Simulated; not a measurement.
# Sr4P8, PBE: a self-consistent calculation at fixed positions

Program: an electronic-structure code (development build), plane waves with its own PAW datasets. The cell is a known structure type with other elements put in, at an estimated volume. It was generated, and needn't be a real material.

## Input

Lengths are in Å, energies in eV and positions fractional. Keys for the starting density, mixing and convergence are left out.

```yaml
crystal:
  lattice:
    - [6.771599, 0.0, 0.0]
    - [0.0, 6.771599, 0.0]
    - [0.0, 0.0, 6.771599]
  atoms:
    - { symbol: Sr, position: [0.25, 0.25, 0.25] }
    - { symbol: Sr, position: [0.75, 0.75, 0.25] }
    - { symbol: Sr, position: [0.25, 0.75, 0.75] }
    - { symbol: Sr, position: [0.75, 0.25, 0.75] }
    - { symbol: P, position: [0.9, 0.9, 0.9] }
    - { symbol: P, position: [0.1, 0.1, 0.9] }
    - { symbol: P, position: [0.9, 0.1, 0.1] }
    - { symbol: P, position: [0.1, 0.9, 0.1] }
    - { symbol: P, position: [0.6, 0.6, 0.6] }
    - { symbol: P, position: [0.4, 0.4, 0.6] }
    - { symbol: P, position: [0.6, 0.4, 0.4] }
    - { symbol: P, position: [0.4, 0.6, 0.4] }
kpoints:
  mp_grid: { grid: [3, 3, 3], shift: [0.0, 0.0, 0.0] }
magnetization:
  spin_polarized: false
scf:
  occupations: { method: fermi_dirac, width: 0.0691 }
  lower_state_search: "off"
hamiltonian:
  pseudopotentials: { kind: paw }
  xc: pbe
basis:
  ecutwfc: 420
```

## Result

- Free energy: -20207.3393 eV per cell, -1683.9449 eV per atom (its zero depends on the PAW datasets)
- Energy extrapolated to zero smearing: -20207.2549 eV per cell
- Valence electrons: 80
- k-points at the start of the run: 4
- Spin: not polarised

Electrons near each atom are the smooth valence density's integral over a sphere (radii in Å: Sr 1.40, P 1.39). The spheres may overlap, only waves up to 11 Å⁻¹ are summed, and the values aren't ionic charges.

| Atom | Electrons |
|---|---|
| Sr 1 | 8.28 |
| Sr 2 | 8.28 |
| Sr 3 | 8.28 |
| Sr 4 | 8.28 |
| P 5 | 6.10 |
| P 6 | 6.10 |
| P 7 | 6.10 |
| P 8 | 6.10 |
| P 9 | 6.10 |
| P 10 | 6.10 |
| P 11 | 6.10 |
| P 12 | 6.10 |

Long-wave Fourier components of the smooth valence density, as its integral over the cell times exp(-iG·r), in electrons:

| h k l | d, Å | Re | Im |
|---|---|---|---|
| 0 1 1 | 4.788 | 17.6 | 0.00 |
| 0 1 -1 | 4.788 | 17.6 | 0.00 |
| 1 0 1 | 4.788 | 17.6 | 0.00 |
| 1 0 -1 | 4.788 | 17.6 | 0.00 |
| 1 1 0 | 4.788 | 17.6 | 0.00 |
| 1 -1 0 | 4.788 | 17.6 | 0.00 |
| 1 1 1 | 3.910 | 0.00 | 19.6 |
| 1 1 -1 | 3.910 | 0.00 | -19.6 |
| 1 -1 1 | 3.910 | 0.00 | -19.6 |
| 1 -1 -1 | 3.910 | 0.00 | 19.6 |
| 0 0 2 | 3.386 | -15.4 | 0.00 |
| 0 2 0 | 3.386 | -15.4 | 0.00 |
| 2 0 0 | 3.386 | -15.4 | 0.00 |
| 1 1 2 | 2.764 | 2.59 | 0.00 |

This state isn't known to be the ground state.
